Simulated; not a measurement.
# ZrF6Na2, r2SCAN: a self-consistent calculation at fixed positions

Program: an electronic-structure code (development build), plane waves with its own PAW datasets. The cell is a known structure type with other elements put in, at an estimated volume. It was generated, and needn't be a real material.

## Input

Lengths are in Å, energies in eV and positions fractional. Keys for the starting density, mixing and convergence are left out.

```yaml
crystal:
  lattice:
    - [2.934756, 5.083144, 0.0]
    - [-2.934756, 5.083144, 0.0]
    - [0.0, 0.0, 4.587559]
  atoms:
    - { symbol: Zr, position: [0.0, 0.0, 0.0] }
    - { symbol: F, position: [0.16, 0.68, 0.198] }
    - { symbol: F, position: [0.16, 0.16, 0.198] }
    - { symbol: F, position: [0.68, 0.16, 0.198] }
    - { symbol: F, position: [0.84, 0.32, 0.802] }
    - { symbol: F, position: [0.32, 0.84, 0.802] }
    - { symbol: F, position: [0.84, 0.84, 0.802] }
    - { symbol: Na, position: [0.3333, 0.3334, 0.692] }
    - { symbol: Na, position: [0.6667, 0.6666, 0.308] }
kpoints:
  mp_grid: { grid: [4, 4, 4], shift: [0.0, 0.0, 0.0] }
magnetization:
  spin_polarized: false
scf:
  occupations: { method: methfessel_paxton, width: 0.0563 }
  lower_state_search: "off"
hamiltonian:
  pseudopotentials: { kind: paw }
  xc: r2scan
basis:
  ecutwfc: 500
```

## Result

- Free energy: -12042.2454 eV per cell, -1338.0273 eV per atom (its zero depends on the PAW datasets)
- Energy extrapolated to zero smearing: -12042.2454 eV per cell
- Valence electrons: 72
- k-points at the start of the run: 24
- Spin: not polarised

Electrons near each atom are the smooth valence density's integral over a sphere (radii in Å: Zr 1.40, F 0.96, Na 1.40). The spheres may overlap, only waves up to 11 Å⁻¹ are summed, and the values aren't ionic charges.

| Atom | Electrons |
|---|---|
| Zr 1 | 11.98 |
| F 2 | 6.83 |
| F 3 | 6.83 |
| F 4 | 6.83 |
| F 5 | 6.83 |
| F 6 | 6.83 |
| F 7 | 6.83 |
| Na 8 | 8.05 |
| Na 9 | 8.05 |

Long-wave Fourier components of the smooth valence density, as its integral over the cell times exp(-iG·r), in electrons:

| h k l | d, Å | Re | Im |
|---|---|---|---|
| 0 1 0 | 5.083 | 9.51 | 0.00 |
| 1 0 0 | 5.083 | 9.51 | 0.00 |
| 1 1 0 | 5.083 | 9.51 | 0.00 |
| 0 0 1 | 4.588 | 15.3 | 0.00 |
| 0 1 1 | 3.406 | 14.0 | 0.00 |
| 0 1 -1 | 3.406 | 9.13 | 0.00 |
| 1 0 1 | 3.406 | 14.0 | 0.00 |
| 1 0 -1 | 3.406 | 9.13 | 0.00 |
| 1 1 1 | 3.406 | 9.13 | 0.00 |
| 1 1 -1 | 3.406 | 14.0 | 0.00 |
| 1 -1 0 | 2.935 | 8.09 | 0.00 |
| 1 2 0 | 2.935 | 8.09 | 0.00 |
| 2 1 0 | 2.935 | 8.09 | 0.00 |
| 0 2 0 | 2.542 | -16.3 | 0.00 |

This state isn't known to be the ground state.
